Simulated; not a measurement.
# CaPt5, LDA with spin-orbit coupling: a self-consistent calculation at fixed positions

Program: an electronic-structure code (development build), plane waves with its own PAW datasets. The cell is a known structure type with other elements put in, then strained and with its atoms displaced. It was generated, and needn't be a real material.

## Input

Lengths are in Å, energies in eV and positions fractional. Keys for the starting density, mixing and convergence are left out.

```yaml
crystal:
  lattice:
    - [2.618424, 4.538826, -0.003656]
    - [-2.623034, 4.541488, 0.001264]
    - [-0.004038, -0.001133, 4.305318]
  atoms:
    - { symbol: Ca, position: [0.966249, 0.003441, 0.972257] }
    - { symbol: Pt, position: [0.478625, 0.495858, 0.484797] }
    - { symbol: Pt, position: [0.514278, 0.966652, 0.528123] }
    - { symbol: Pt, position: [0.98327, 0.508062, 0.5164] }
    - { symbol: Pt, position: [0.368544, 0.340731, 0.996477] }
    - { symbol: Pt, position: [0.629391, 0.679848, 0.997574] }
kpoints:
  mp_grid: { grid: [4, 4, 4], shift: [0.0, 0.0, 0.0] }
magnetization:
  noncollinear: true
  spin_orbit: true
scf:
  occupations: { method: gaussian, width: 0.2501 }
hamiltonian:
  pseudopotentials: { kind: paw_fr }
  xc: lda
basis:
  ecutwfc: 420
```

## Result

- Free energy: -63165.7732 eV per cell, -10527.6289 eV per atom (its zero depends on the PAW datasets)
- Energy extrapolated to zero smearing: -63165.7000 eV per cell
- Valence electrons: 100
- k-points at the start of the run: 36
- Spin: spinor wavefunctions, with every site's spin moment under 0.01 μB

Electrons near each atom are the smooth valence density's integral over a sphere (radii in Å: Ca 1.40, Pt 1.40). The spheres may overlap, only waves up to 11 Å⁻¹ are summed, and the values aren't ionic charges.

| Atom | Electrons |
|---|---|
| Ca 1 | 8.57 |
| Pt 2 | 17.44 |
| Pt 3 | 17.40 |
| Pt 4 | 17.25 |
| Pt 5 | 17.29 |
| Pt 6 | 17.33 |

Long-wave Fourier components of the smooth valence density, as its integral over the cell times exp(-iG·r), in electrons:

| h k l | d, Å | Re | Im |
|---|---|---|---|
| 0 1 0 | 4.542 | -20.9 | 4.03 |
| 1 1 0 | 4.540 | -15.8 | 1.72 |
| 1 0 0 | 4.537 | -26.3 | 2.31 |
| 0 0 1 | 4.305 | -6.34 | 4.33 |
| 0 1 1 | 3.127 | 5.92 | 0.65 |
| 1 0 -1 | 3.126 | 1.75 | -0.50 |
| 1 1 -1 | 3.125 | 9.56 | 4.95 |
| 1 1 1 | 3.123 | 9.94 | -1.66 |
| 0 1 -1 | 3.122 | 6.76 | -4.66 |
| 1 0 1 | 3.120 | 0.55 | 1.39 |
| 1 2 0 | 2.622 | 14.3 | -6.24 |
| 1 -1 0 | 2.621 | 13.8 | 4.75 |
| 2 1 0 | 2.620 | 12.4 | -2.94 |
| 0 2 0 | 2.271 | 18.5 | 3.71 |

This state isn't known to be the ground state.
